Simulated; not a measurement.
# Ca2H2I2LuIn2F4Br, r2SCAN: a self-consistent calculation at fixed positions

Program: an electronic-structure code (development build), plane waves with its own PAW datasets. The cell is a stack of two films. It was generated, and needn't be a real material.

## Input

Lengths are in Å, energies in eV and positions fractional. Keys for the starting density, mixing and convergence are left out.

```yaml
crystal:
  lattice:
    - [9.614848, 0.01485, -0.02241]
    - [0.006238, 4.052485, 0.009404]
    - [-0.020644, 0.020623, 8.830143]
  atoms:
    - { symbol: Ca, position: [0.441849, 0.102719, 0.351702] }
    - { symbol: Ca, position: [0.075477, 0.671845, 0.106887] }
    - { symbol: H, position: [0.238048, 0.126446, 0.126424] }
    - { symbol: H, position: [0.266338, 0.653048, 0.32626] }
    - { symbol: I, position: [0.95917, 0.115833, 0.313854] }
    - { symbol: I, position: [0.57368, 0.710652, 0.110245] }
    - { symbol: Lu, position: [0.405474, 0.702002, 0.751825] }
    - { symbol: In, position: [0.107903, 0.252548, 0.674382] }
    - { symbol: In, position: [0.70728, 0.217592, 0.850335] }
    - { symbol: F, position: [0.279386, 0.172449, 0.822889] }
    - { symbol: F, position: [0.227475, 0.700157, 0.629987] }
    - { symbol: F, position: [0.534914, 0.239922, 0.680643] }
    - { symbol: F, position: [0.599591, 0.73639, 0.922244] }
    - { symbol: Br, position: [0.835304, 0.772544, 0.569967] }
kpoints:
  mp_grid: { grid: [2, 5, 2], shift: [0.5, 0.0, 0.0] }
magnetization:
  spin_polarized: false
scf:
  occupations: { method: fermi_dirac }
  lower_state_search: "off"
hamiltonian:
  pseudopotentials: { kind: paw }
  xc: r2scan
basis:
  ecutwfc: 500
```

## Result

- Free energy: -50732.8437 eV per cell, -3623.7745 eV per atom (its zero depends on the PAW datasets)
- Energy extrapolated to zero smearing: -50732.7773 eV per cell
- Valence electrons: 142
- k-points at the start of the run: 10
- Spin: not polarised

Electrons near each atom are the smooth valence density's integral over a sphere (radii in Å: Ca 1.40, H 0.66, I 1.40, Lu 1.40, In 1.40, F 0.96, Br 1.40). The spheres may overlap, only waves up to 11 Å⁻¹ are summed, and the values aren't ionic charges.

| Atom | Electrons |
|---|---|
| Ca 1 | 8.29 |
| Ca 2 | 8.37 |
| H 3 | 0.59 |
| H 4 | 0.58 |
| I 5 | 15.18 |
| I 6 | 15.99 |
| Lu 7 | 22.80 |
| In 8 | 11.40 |
| In 9 | 11.37 |
| F 10 | 6.74 |
| F 11 | 6.79 |
| F 12 | 6.72 |
| F 13 | 7.04 |
| Br 14 | 6.06 |

Long-wave Fourier components of the smooth valence density, as its integral over the cell times exp(-iG·r), in electrons:

| h k l | d, Å | Re | Im |
|---|---|---|---|
| 1 0 0 | 9.615 | -21.7 | -9.81 |
| 0 0 1 | 8.830 | 5.39 | 27.5 |
| 1 0 -1 | 6.519 | -34.1 | 35.2 |
| 1 0 1 | 6.488 | -0.70 | -12.4 |
| 2 0 0 | 4.807 | 22.2 | -4.42 |
| 0 0 2 | 4.415 | -38.8 | -6.84 |
| 2 0 -1 | 4.231 | 2.71 | 0.82 |
| 2 0 1 | 4.214 | -5.79 | -43.6 |
| 0 1 0 | 4.052 | 6.02 | 10.6 |
| 1 0 -2 | 4.019 | 19.4 | 22.5 |
| 1 0 2 | 4.005 | -2.34 | 14.5 |
| 1 1 0 | 3.738 | 13.7 | -19.8 |
| 1 -1 0 | 3.730 | 1.37 | 29.0 |
| 0 1 1 | 3.690 | -8.74 | 3.17 |

This state isn't known to be the ground state.
